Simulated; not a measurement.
# KF3Co, PBE: a self-consistent calculation at fixed positions

Program: an electronic-structure code (development build), plane waves with its own PAW datasets. The cell is strained, with displaced atoms. It was generated, and needn't be a real material.

## Input

Lengths are in Å, energies in eV and positions fractional. Keys for the starting density, mixing and convergence are left out.

```yaml
crystal:
  lattice:
    - [4.145103, -0.029404, 0.004331]
    - [-0.029404, 4.055556, -0.032959]
    - [0.004331, -0.032959, 4.066305]
  atoms:
    - { symbol: K, position: [0.038044, 0.948436, 0.960137] }
    - { symbol: F, position: [0.02689, 0.564274, 0.513049] }
    - { symbol: F, position: [0.477701, 0.979952, 0.425125] }
    - { symbol: F, position: [0.530324, 0.53255, 0.984988] }
    - { symbol: Co, position: [0.536601, 0.498112, 0.506756] }
kpoints:
  mp_grid: { grid: [4, 5, 5], shift: [0.5, 0.0, 0.0] }
magnetization:
  spin_polarized: false
scf:
  occupations: { method: fermi_dirac, width: 0.0953 }
  lower_state_search: "off"
hamiltonian:
  pseudopotentials: { kind: paw }
  xc: pbe
basis:
  ecutwfc: 420
```

## Result

- Free energy: -9090.2196 eV per cell, -1818.0439 eV per atom (its zero depends on the PAW datasets)
- Energy extrapolated to zero smearing: -9090.1602 eV per cell
- Valence electrons: 47
- k-points at the start of the run: 50
- Spin: not polarised

Electrons near each atom are the smooth valence density's integral over a sphere (radii in Å: K 1.40, F 0.96, Co 1.39). The spheres may overlap, only waves up to 11 Å⁻¹ are summed, and the values aren't ionic charges.

| Atom | Electrons |
|---|---|
| K 1 | 7.89 |
| F 2 | 6.69 |
| F 3 | 6.68 |
| F 4 | 6.70 |
| Co 5 | 16.50 |

Long-wave Fourier components of the smooth valence density, as its integral over the cell times exp(-iG·r), in electrons:

| h k l | d, Å | Re | Im |
|---|---|---|---|
| 1 0 0 | 4.145 | -13.7 | 0.96 |
| 0 0 1 | 4.066 | -13.4 | 0.45 |
| 0 1 0 | 4.055 | -13.6 | 6.33 |
| 1 -1 0 | 2.920 | 10.9 | -6.87 |
| 1 0 1 | 2.905 | 10.6 | 1.69 |
| 1 0 -1 | 2.900 | 10.9 | -4.35 |
| 0 1 -1 | 2.895 | 12.0 | 2.76 |
| 1 1 0 | 2.878 | 12.0 | -2.80 |
| 0 1 1 | 2.848 | 11.2 | -2.68 |
| 1 -1 1 | 2.386 | 6.69 | 5.33 |
| 1 1 -1 | 2.360 | 5.86 | -4.08 |
| 1 -1 -1 | 2.357 | 5.23 | -1.61 |
| 1 1 1 | 2.338 | 4.66 | 2.98 |
| 2 0 0 | 2.072 | 23.3 | -7.61 |

This state isn't known to be the ground state.
